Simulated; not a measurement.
# Ni2TiIn, PBE: a self-consistent calculation at fixed positions

Program: an electronic-structure code (development build), plane waves with its own PAW datasets. The cell is a known structure type with other elements put in, at an estimated volume. It was generated, and needn't be a real material.

## Input

Lengths are in Å, energies in eV and positions fractional. Keys for the starting density, mixing and convergence are left out.

```yaml
crystal:
  lattice:
    - [0.0, 3.054818, 3.054818]
    - [3.054818, 0.0, 3.054818]
    - [3.054818, 3.054818, 0.0]
  atoms:
    - { symbol: Ni, position: [0.25, 0.25, 0.25] }
    - { symbol: Ni, position: [0.75, 0.75, 0.75] }
    - { symbol: Ti, position: [0.5, 0.5, 0.5] }
    - { symbol: In, position: [0.0, 0.0, 0.0] }
kpoints:
  mp_grid: { grid: [5, 5, 5], shift: [0.0, 0.0, 0.0] }
magnetization:
  spin_polarized: false
scf:
  occupations: { method: fermi_dirac, width: 0.0556 }
  lower_state_search: "off"
hamiltonian:
  pseudopotentials: { kind: paw }
  xc: pbe
basis:
  ecutwfc: 420
```

## Result

- Free energy: -19778.3382 eV per cell, -4944.5845 eV per atom (its zero depends on the PAW datasets)
- Energy extrapolated to zero smearing: -19778.3154 eV per cell
- Valence electrons: 61
- k-points at the start of the run: 10
- Spin: not polarised

Electrons near each atom are the smooth valence density's integral over a sphere (radii in Å: Ni 1.38, Ti 1.40, In 1.40). The spheres may overlap, only waves up to 11 Å⁻¹ are summed, and the values aren't ionic charges.

| Atom | Electrons |
|---|---|
| Ni 1 | 17.72 |
| Ni 2 | 17.72 |
| Ti 3 | 11.00 |
| In 4 | 11.88 |

Long-wave Fourier components of the smooth valence density, as its integral over the cell times exp(-iG·r), in electrons:

| h k l | d, Å | Re | Im |
|---|---|---|---|
| 0 0 1 | 3.527 | 0.44 | 0.00 |
| 0 1 0 | 3.527 | 0.44 | 0.00 |
| 1 0 0 | 3.527 | 0.44 | 0.00 |
| 1 1 1 | 3.527 | 0.44 | 0.00 |
| 0 1 1 | 3.055 | -12.5 | 0.00 |
| 1 0 1 | 3.055 | -12.5 | 0.00 |
| 1 1 0 | 3.055 | -12.5 | 0.00 |
| 0 1 -1 | 2.160 | 32.7 | 0.00 |
| 1 0 -1 | 2.160 | 32.7 | 0.00 |
| 1 1 2 | 2.160 | 32.7 | 0.00 |
| 1 2 1 | 2.160 | 32.7 | 0.00 |
| 1 -1 0 | 2.160 | 32.7 | 0.00 |
| 2 1 1 | 2.160 | 32.7 | 0.00 |
| 0 1 2 | 1.842 | -0.12 | 0.00 |

This state isn't known to be the ground state.
